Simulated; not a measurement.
# CuAsF6, PBE +U with spin-orbit coupling: a self-consistent calculation at fixed positions

Program: an electronic-structure code (development build), plane waves with its own PAW datasets. The cell is a known structure type with other elements put in, then strained and with its atoms displaced. It was generated, and needn't be a real material.

## Input

Lengths are in Å, energies in eV and positions fractional. Keys for the starting density, mixing and convergence are left out.

```yaml
crystal:
  lattice:
    - [4.961358, 0.003365, 0.009325]
    - [-2.477765, 4.269359, -0.035664]
    - [0.006642, -2.880316, 4.690724]
  atoms:
    - { symbol: Cu, position: [0.027856, 0.008022, 0.000453], spin: 1, spin_axis: [1.0, 0.00068, 0.00188] }
    - { symbol: As, position: [0.475006, 0.01789, 0.506522] }
    - { symbol: F, position: [0.228387, 0.867262, 0.727873] }
    - { symbol: F, position: [0.906874, 0.122675, 0.764232] }
    - { symbol: F, position: [0.657144, 0.554939, 0.763089] }
    - { symbol: F, position: [0.727945, 0.103425, 0.227425] }
    - { symbol: F, position: [0.090085, 0.853771, 0.263185] }
    - { symbol: F, position: [0.348377, 0.473037, 0.243315] }
kpoints:
  mp_grid: { grid: [5, 5, 4], shift: [0.0, 0.0, 0.0] }
magnetization:
  noncollinear: true
  spin_orbit: true
scf:
  occupations: { method: fermi_dirac }
hamiltonian:
  pseudopotentials: { kind: paw_fr }
  xc: pbe
  hubbard:
    projectors: all-electron-ortho-atomic
    sites: [{ species: Cu, l: d, u_eff: 1.98 }]
basis:
  ecutwfc: 420
```

## Result

- Free energy: -16327.5485 eV per cell, -2040.9436 eV per atom (its zero depends on the PAW datasets)
- Energy extrapolated to zero smearing: -16327.5156 eV per cell
- Valence electrons: 76
- k-points at the start of the run: 100
- Spin: spinor wavefunctions
- Total spin moment of the cell: about (0.2, 0.7, 0.5) μB

Electrons near each atom are the smooth valence density's integral over a sphere (radii in Å: Cu 1.40, As 1.40, F 0.96). The spheres may overlap, only waves up to 11 Å⁻¹ are summed, and the values aren't ionic charges. The spin moments are the program's own, under a smooth weight round each atom that overlaps its neighbours', so an atom can show some of a neighbour's spin and they needn't add up to the total.

| Atom | Electrons | Spin moment (x, y, z), μB |
|---|---|---|
| Cu 1 | 19.90 | 0.16, 0.52, 0.43 |
| As 2 | 14.26 | 0.00, -0.01, -0.01 |
| F 3 | 6.75 | 0.01, 0.03, 0.02 |
| F 4 | 6.67 | 0.02, 0.07, 0.06 |
| F 5 | 6.72 | 0.02, 0.06, 0.05 |
| F 6 | 6.66 | 0.00, 0.01, 0.01 |
| F 7 | 6.70 | 0.01, 0.03, 0.03 |
| F 8 | 6.74 | 0.03, 0.09, 0.07 |

Eigenvalues of the Hubbard occupation matrices (spin and orbital together):

- Cu 1 3d: 0.41 0.83 0.94 0.95 0.99 0.99 0.99 0.99 0.99 0.99

Long-wave Fourier components of the smooth valence density, as its integral over the cell times exp(-iG·r), in electrons:

| h k l | d, Å | Re | Im |
|---|---|---|---|
| 0 0 1 | 4.670 | 5.37 | 0.41 |
| 0 1 -1 | 4.101 | 6.20 | -2.01 |
| 1 0 0 | 4.100 | 7.80 | -4.24 |
| 1 -1 0 | 4.088 | 7.63 | -4.70 |
| 1 -1 1 | 3.674 | 31.1 | 4.29 |
| 1 0 -1 | 3.667 | 29.7 | 0.09 |
| 0 1 0 | 3.623 | 31.1 | 0.34 |
| 0 1 -2 | 2.727 | 18.9 | -1.60 |
| 1 0 1 | 2.708 | 18.0 | 2.16 |
| 1 -1 -1 | 2.699 | 18.6 | 1.51 |
| 2 -1 0 | 2.481 | 10.5 | -1.33 |
| 1 1 -1 | 2.471 | 2.91 | -2.50 |
| 1 -2 1 | 2.468 | 10.0 | 2.93 |
| 1 -1 2 | 2.357 | 2.78 | -1.02 |

This state isn't known to be the ground state.
